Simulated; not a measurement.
# O6F2K6C2, a composed functional: a self-consistent calculation at fixed positions

Program: an electronic-structure code (development build), plane waves with its own PAW datasets. The cell is disordered. It was generated, and needn't be a real material. It carries a charge of +1 e.

## Input

Lengths are in Å, energies in eV and positions fractional. Keys for the starting density, mixing and convergence are left out.

```yaml
crystal:
  lattice:
    - [6.02688, 1.305574, 0.870699]
    - [0.044187, 6.524258, 0.385916]
    - [0.20329, -0.352834, 7.114626]
  atoms:
    - { symbol: O, position: [0.063345, 0.783538, 0.866934] }
    - { symbol: O, position: [0.654201, 0.282254, 0.295168] }
    - { symbol: O, position: [0.848985, 0.006283, 0.266376] }
    - { symbol: O, position: [0.395139, 0.86775, 0.508086] }
    - { symbol: O, position: [0.155093, 0.781555, 0.451058] }
    - { symbol: O, position: [0.288617, 0.285305, 0.349776] }
    - { symbol: F, position: [0.51273, 0.106849, 0.426895] }
    - { symbol: F, position: [0.892744, 0.944726, 0.035192] }
    - { symbol: K, position: [0.419273, 0.484471, 0.597672] }
    - { symbol: K, position: [0.192258, 0.143051, 0.896153] }
    - { symbol: K, position: [0.057159, 0.582595, 0.179923] }
    - { symbol: K, position: [0.521253, 0.811925, 0.149365] }
    - { symbol: K, position: [0.891301, 0.545059, 0.681563] }
    - { symbol: K, position: [0.821504, 0.055313, 0.624783] }
    - { symbol: C, position: [0.516235, 0.831738, 0.724339] }
    - { symbol: C, position: [0.685198, 0.432727, 0.999029] }
kpoints:
  mp_grid: { grid: [3, 3, 3], shift: [0.0, 0.0, 0.0] }
magnetization:
  spin_polarized: false
scf:
  occupations: { method: fermi_dirac }
  lower_state_search: "off"
hamiltonian:
  pseudopotentials: { kind: paw }
  xc: { exchange: b88, correlation: pbe }
total_charge: 1
basis:
  ecutwfc: 420
```

## Result

- Free energy: -14763.1233 eV per cell, -922.6952 eV per atom (its zero depends on the PAW datasets)
- Energy extrapolated to zero smearing: -14762.8995 eV per cell
- Valence electrons: 111
- k-points at the start of the run: 14
- Spin: not polarised

Electrons near each atom are the smooth valence density's integral over a sphere (radii in Å: O 0.95, F 0.96, K 1.40, C 1.06). The spheres may overlap, only waves up to 11 Å⁻¹ are summed, and the values aren't ionic charges.

| Atom | Electrons |
|---|---|
| O 1 | 5.43 |
| O 2 | 5.24 |
| O 3 | 5.32 |
| O 4 | 5.33 |
| O 5 | 5.37 |
| O 6 | 5.31 |
| F 7 | 6.56 |
| F 8 | 6.61 |
| K 9 | 7.95 |
| K 10 | 7.86 |
| K 11 | 7.89 |
| K 12 | 7.88 |
| K 13 | 7.92 |
| K 14 | 7.91 |
| C 15 | 3.18 |
| C 16 | 3.04 |

Long-wave Fourier components of the smooth valence density, as the integral over the cell of the density times exp(-iG·r), in electrons:

| h k l | d, Å | Re | Im |
|---|---|---|---|
| 0 0 1 | 7.036 | -10.3 | -5.45 |
| 0 1 0 | 6.367 | 12.6 | 7.62 |
| 1 0 0 | 5.993 | 1.27 | 0.70 |
| 1 0 1 | 4.968 | 18.2 | 11.6 |
| 1 1 0 | 4.957 | 3.40 | 14.5 |
| 0 1 -1 | 4.784 | 5.32 | 9.44 |
| 0 1 1 | 4.660 | -3.64 | 1.35 |
| 1 1 1 | 4.281 | 8.27 | -5.73 |
| 1 0 -1 | 4.242 | 14.8 | -1.42 |
| 1 -1 0 | 3.943 | -4.50 | -2.25 |
| 1 1 -1 | 3.856 | -13.3 | -8.64 |
| 1 -1 1 | 3.632 | 16.0 | 5.83 |
| 0 0 2 | 3.518 | 1.05 | -3.14 |
| 1 -1 -1 | 3.275 | 8.56 | -7.01 |

This state isn't known to be the ground state.
